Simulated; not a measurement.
# IrBi2Na3O6, PBE: a self-consistent calculation at fixed positions

Program: an electronic-structure code (development build), plane waves with its own PAW datasets. The cell is a known structure type with other elements put in, then strained and with its atoms displaced. It was generated, and needn't be a real material.

## Input

Lengths are in Å, energies in eV and positions fractional. Keys for the starting density, mixing and convergence are left out.

```yaml
crystal:
  lattice:
    - [2.784869, 5.053658, 0.036655]
    - [2.833128, -5.081594, -0.063993]
    - [1.95148, -0.064592, -5.480032]
  atoms:
    - { symbol: Ir, position: [0.004882, 0.985371, 0.972897] }
    - { symbol: Bi, position: [0.694745, 0.382404, 0.974865] }
    - { symbol: Bi, position: [0.303532, 0.625833, 0.021479] }
    - { symbol: Na, position: [0.453599, 0.471884, 0.513963] }
    - { symbol: Na, position: [0.816472, 0.195107, 0.486008] }
    - { symbol: Na, position: [0.192439, 0.829475, 0.516951] }
    - { symbol: O, position: [0.618191, 0.952341, 0.229521] }
    - { symbol: O, position: [0.097125, 0.358528, 0.778871] }
    - { symbol: O, position: [0.349526, 0.061964, 0.797257] }
    - { symbol: O, position: [0.907984, 0.611203, 0.193225] }
    - { symbol: O, position: [0.804338, 0.761678, 0.817884] }
    - { symbol: O, position: [0.224693, 0.229464, 0.21392] }
kpoints:
  mp_grid: { grid: [4, 4, 4], shift: [0.5, 0.0, 0.0] }
magnetization:
  spin_polarized: false
scf:
  occupations: { method: fermi_dirac }
  lower_state_search: "off"
hamiltonian:
  pseudopotentials: { kind: paw }
  xc: pbe
basis:
  ecutwfc: 420
```

## Result

- Free energy: -44585.8087 eV per cell, -3715.4841 eV per atom (its zero depends on the PAW datasets)
- Energy extrapolated to zero smearing: -44585.7683 eV per cell
- Valence electrons: 110
- k-points at the start of the run: 32
- Spin: not polarised

Electrons near each atom are the smooth valence density's integral over a sphere (radii in Å: Ir 1.40, Bi 1.40, Na 1.40, O 0.95). The spheres may overlap, only waves up to 11 Å⁻¹ are summed, and the values aren't ionic charges.

| Atom | Electrons |
|---|---|
| Ir 1 | 17.05 |
| Bi 2 | 13.23 |
| Bi 3 | 12.88 |
| Na 4 | 8.55 |
| Na 5 | 8.41 |
| Na 6 | 8.43 |
| O 7 | 5.57 |
| O 8 | 5.71 |
| O 9 | 5.76 |
| O 10 | 5.75 |
| O 11 | 6.03 |
| O 12 | 5.66 |

Long-wave Fourier components of the smooth valence density, as its integral over the cell times exp(-iG·r), in electrons:

| h k l | d, Å | Re | Im |
|---|---|---|---|
| 0 0 1 | 5.470 | 22.5 | 3.19 |
| 1 -1 0 | 5.067 | 5.96 | -3.20 |
| 0 1 0 | 4.689 | -0.06 | -1.42 |
| 1 0 0 | 4.680 | 8.72 | -3.96 |
| 0 1 1 | 4.278 | 0.77 | 5.54 |
| 1 0 1 | 4.216 | 11.3 | 5.68 |
| 1 -1 -1 | 3.755 | 3.53 | -8.58 |
| 1 -1 1 | 3.681 | 12.8 | 0.26 |
| 1 0 -1 | 3.133 | 5.05 | -0.48 |
| 0 1 -1 | 3.114 | -1.30 | 2.90 |
| 1 -2 0 | 2.849 | -1.31 | -1.39 |
| 2 -1 0 | 2.843 | 8.97 | -5.85 |
| 1 1 1 | 2.777 | 0.58 | 1.74 |
| 0 1 2 | 2.766 | -1.58 | 7.60 |

This state isn't known to be the ground state.
